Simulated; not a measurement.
# HoS2Rb, PBE: a self-consistent calculation at fixed positions

Program: an electronic-structure code (development build), plane waves with its own PAW datasets. The cell is strained, with displaced atoms. It was generated, and needn't be a real material.

## Input

Lengths are in Å, energies in eV and positions fractional. Keys for the starting density, mixing and convergence are left out.

```yaml
crystal:
  lattice:
    - [2.026242, 3.417299, 0.00739]
    - [-2.061839, 3.437851, 0.043553]
    - [-0.056346, -2.229573, 7.517434]
  atoms:
    - { symbol: Ho, position: [0.554585, 0.525216, 0.535919] }
    - { symbol: S, position: [0.266347, 0.237674, 0.697674] }
    - { symbol: S, position: [0.817229, 0.778577, 0.286176] }
    - { symbol: Rb, position: [0.977226, 0.982586, 0.986315] }
kpoints:
  mp_grid: { grid: [5, 5, 3], shift: [0.0, 0.0, 0.5] }
magnetization:
  spin_polarized: true
scf:
  occupations: { method: fermi_dirac }
hamiltonian:
  pseudopotentials: { kind: paw }
  xc: pbe
basis:
  ecutwfc: 420
```

## Result

- Free energy: -16397.1171 eV per cell, -4099.2793 eV per atom (its zero depends on the PAW datasets)
- Energy extrapolated to zero smearing: -16397.0905 eV per cell
- Valence electrons: 42
- k-points at the start of the run: 38
- Spin: collinear
- Total spin moment of the cell: about 3.9 μB

Electrons near each atom are the smooth valence density's integral over a sphere (radii in Å: Ho 1.40, S 1.32, Rb 1.40). The spheres may overlap, only waves up to 11 Å⁻¹ are summed, and the values aren't ionic charges. The spin moments are the program's own, from other spheres that don't overlap.

| Atom | Electrons | Spin moment, μB |
|---|---|---|
| Ho 1 | 18.81 | 3.75 |
| S 2 | 5.51 | 0.01 |
| S 3 | 5.25 | 0.05 |
| Rb 4 | 7.52 | 0.00 |

Long-wave Fourier components of the smooth valence density, as its integral over the cell times exp(-iG·r), in electrons:

| h k l | d, Å | Re | Im |
|---|---|---|---|
| 0 0 1 | 7.533 | -13.9 | 4.69 |
| 0 0 2 | 3.767 | 12.8 | -6.44 |
| 0 1 0 | 3.496 | -8.73 | 2.78 |
| 1 0 0 | 3.450 | -7.88 | 5.30 |
| 1 1 -1 | 3.381 | -9.21 | 4.80 |
| 1 0 -1 | 3.346 | 13.0 | 0.54 |
| 0 1 -1 | 3.344 | 12.8 | 1.72 |
| 1 1 0 | 3.293 | 11.3 | -3.85 |
| 0 1 1 | 3.023 | 21.7 | -4.23 |
| 1 0 1 | 2.962 | 19.9 | -7.23 |
| 1 1 -2 | 2.911 | 21.7 | -2.35 |
| 1 0 -2 | 2.775 | -7.23 | -2.12 |
| 1 1 1 | 2.750 | -3.62 | 9.01 |
| 0 1 -2 | 2.750 | -6.55 | -4.16 |

This state isn't known to be the ground state. An open f shell has many self-consistent states, and a run often ends in a higher one.
